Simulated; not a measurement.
# Ir2As4Nd2P, PBE: a self-consistent calculation at fixed positions

Program: an electronic-structure code (development build), plane waves with its own PAW datasets. The cell is a crystal's, with a point defect. It was generated, and needn't be a real material.

## Input

Lengths are in Å, energies in eV and positions fractional. Keys for the starting density, mixing and convergence are left out.

```yaml
crystal:
  lattice:
    - [4.641347, -0.004463, -0.031794]
    - [2.330024, -9.364474, 0.022109]
    - [0.031346, 0.017886, -4.555695]
  atoms:
    - { symbol: Ir, position: [0.413168, 0.122668, 0.477072] }
    - { symbol: Ir, position: [0.654633, 0.832094, 0.444902] }
    - { symbol: As, position: [0.984183, 0.99789, 0.533413] }
    - { symbol: Nd, position: [0.104911, 0.746383, 0.996317] }
    - { symbol: Nd, position: [0.885103, 0.280617, 0.959354] }
    - { symbol: As, position: [0.267568, 0.433017, 0.415224] }
    - { symbol: As, position: [0.694031, 0.606163, 0.538041] }
    - { symbol: As, position: [0.422626, 0.001581, 0.064129] }
    - { symbol: P, position: [0.310537, 0.426887, 0.958214] }
kpoints:
  mp_grid: { grid: [4, 2, 4], shift: [0.5, 0.0, 0.0] }
magnetization:
  spin_polarized: false
scf:
  occupations: { method: fermi_dirac }
  lower_state_search: "off"
hamiltonian:
  pseudopotentials: { kind: paw }
  xc: pbe
basis:
  ecutwfc: 420
```

## Result

- Free energy: -58711.8858 eV per cell, -6523.5429 eV per atom (its zero depends on the PAW datasets)
- Energy extrapolated to zero smearing: -58711.2637 eV per cell
- Valence electrons: 127
- k-points at the start of the run: 16
- Spin: not polarised

Electrons near each atom are the smooth valence density's integral over a sphere (radii in Å: Ir 1.40, As 1.40, Nd 1.40, P 1.39). The spheres may overlap, only waves up to 11 Å⁻¹ are summed, and the values aren't ionic charges.

| Atom | Electrons |
|---|---|
| Ir 1 | 16.09 |
| Ir 2 | 16.27 |
| As 3 | 14.10 |
| Nd 4 | 11.48 |
| Nd 5 | 11.54 |
| As 6 | 14.25 |
| As 7 | 14.28 |
| As 8 | 14.41 |
| P 9 | 5.01 |

Long-wave Fourier components of the smooth valence density, as its integral over the cell times exp(-iG·r), in electrons:

| h k l | d, Å | Re | Im |
|---|---|---|---|
| 0 1 0 | 9.362 | 16.9 | 4.07 |
| 0 2 0 | 4.681 | 12.6 | 1.27 |
| 0 0 1 | 4.555 | -26.9 | -8.54 |
| 1 1 0 | 4.507 | -22.2 | 0.26 |
| 1 0 0 | 4.503 | -9.50 | -3.63 |
| 0 1 -1 | 4.109 | -2.14 | -2.30 |
| 0 1 1 | 4.083 | -1.02 | -9.16 |
| 1 2 0 | 3.728 | -6.43 | -6.85 |
| 1 -1 0 | 3.721 | 9.42 | -1.15 |
| 0 2 -1 | 3.278 | -23.4 | 13.3 |
| 0 2 1 | 3.252 | -9.74 | 4.23 |
| 1 0 1 | 3.227 | 2.24 | -0.48 |
| 1 1 1 | 3.222 | 21.2 | 8.64 |
| 1 1 -1 | 3.186 | 8.46 | -16.9 |

This state isn't known to be the ground state.
